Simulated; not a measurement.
# Sb2Tm6Fe, a composed functional: a self-consistent calculation at fixed positions

Program: an electronic-structure code (development build), plane waves with its own PAW datasets. The cell is strained, with displaced atoms. It was generated, and needn't be a real material.

## Input

Lengths are in Å, energies in eV and positions fractional. Keys for the starting density, mixing and convergence are left out.

```yaml
crystal:
  lattice:
    - [8.169586, -0.052646, -0.054222]
    - [-4.130385, 6.902159, 0.022333]
    - [-0.027894, -0.002838, 4.085345]
  atoms:
    - { symbol: Sb, position: [0.330692, 0.6601, 0.980201] }
    - { symbol: Sb, position: [0.673931, 0.349608, 0.962181] }
    - { symbol: Tm, position: [0.261615, 0.001739, 0.020687] }
    - { symbol: Tm, position: [0.729074, 0.757713, 0.996241] }
    - { symbol: Tm, position: [0.993421, 0.238516, 0.002848] }
    - { symbol: Tm, position: [0.611523, 0.022736, 0.491457] }
    - { symbol: Tm, position: [0.425248, 0.407514, 0.488902] }
    - { symbol: Tm, position: [0.026182, 0.597412, 0.488352] }
    - { symbol: Fe, position: [0.998192, 0.002201, 0.500832] }
kpoints:
  mp_grid: { grid: [3, 3, 5], shift: [0.0, 0.5, 0.0] }
magnetization:
  spin_polarized: false
scf:
  occupations: { method: fermi_dirac }
  lower_state_search: "off"
hamiltonian:
  pseudopotentials: { kind: paw }
  xc: { exchange: pbe, correlation: lda }
basis:
  ecutwfc: 420
```

## Result

- Free energy: -95547.7195 eV per cell, -10616.4133 eV per atom (its zero depends on the PAW datasets)
- Energy extrapolated to zero smearing: -95546.6623 eV per cell
- Valence electrons: 184
- k-points at the start of the run: 23
- Spin: not polarised

Electrons near each atom are the smooth valence density's integral over a sphere (radii in Å: Sb 1.40, Tm 1.40, Fe 1.40). The spheres may overlap, only waves up to 11 Å⁻¹ are summed, and the values aren't ionic charges.

| Atom | Electrons |
|---|---|
| Sb 1 | 13.45 |
| Sb 2 | 13.46 |
| Tm 3 | 20.97 |
| Tm 4 | 21.01 |
| Tm 5 | 21.02 |
| Tm 6 | 20.95 |
| Tm 7 | 20.96 |
| Tm 8 | 20.93 |
| Fe 9 | 15.51 |

Long-wave Fourier components of the smooth valence density, as its integral over the cell times exp(-iG·r), in electrons:

| h k l | d, Å | Re | Im |
|---|---|---|---|
| 1 -1 0 | 7.064 | 6.74 | 3.70 |
| 1 0 0 | 6.983 | 5.01 | 1.72 |
| 0 1 0 | 6.875 | 9.62 | -2.41 |
| 0 0 1 | 4.085 | 8.44 | -1.77 |
| 2 -1 0 | 4.084 | -17.5 | 9.82 |
| 1 -2 0 | 4.020 | -1.44 | 2.36 |
| 1 1 0 | 3.975 | 1.58 | 3.39 |
| 1 -1 -1 | 3.553 | 8.69 | 3.61 |
| 1 0 -1 | 3.545 | 6.96 | 1.40 |
| 2 -2 0 | 3.532 | 17.9 | 3.71 |
| 1 -1 1 | 3.520 | 6.40 | 2.84 |
| 0 1 -1 | 3.514 | 6.65 | 5.68 |
| 0 1 1 | 3.510 | 6.80 | -0.58 |
| 1 0 1 | 3.507 | -0.62 | -1.25 |

This state isn't known to be the ground state.
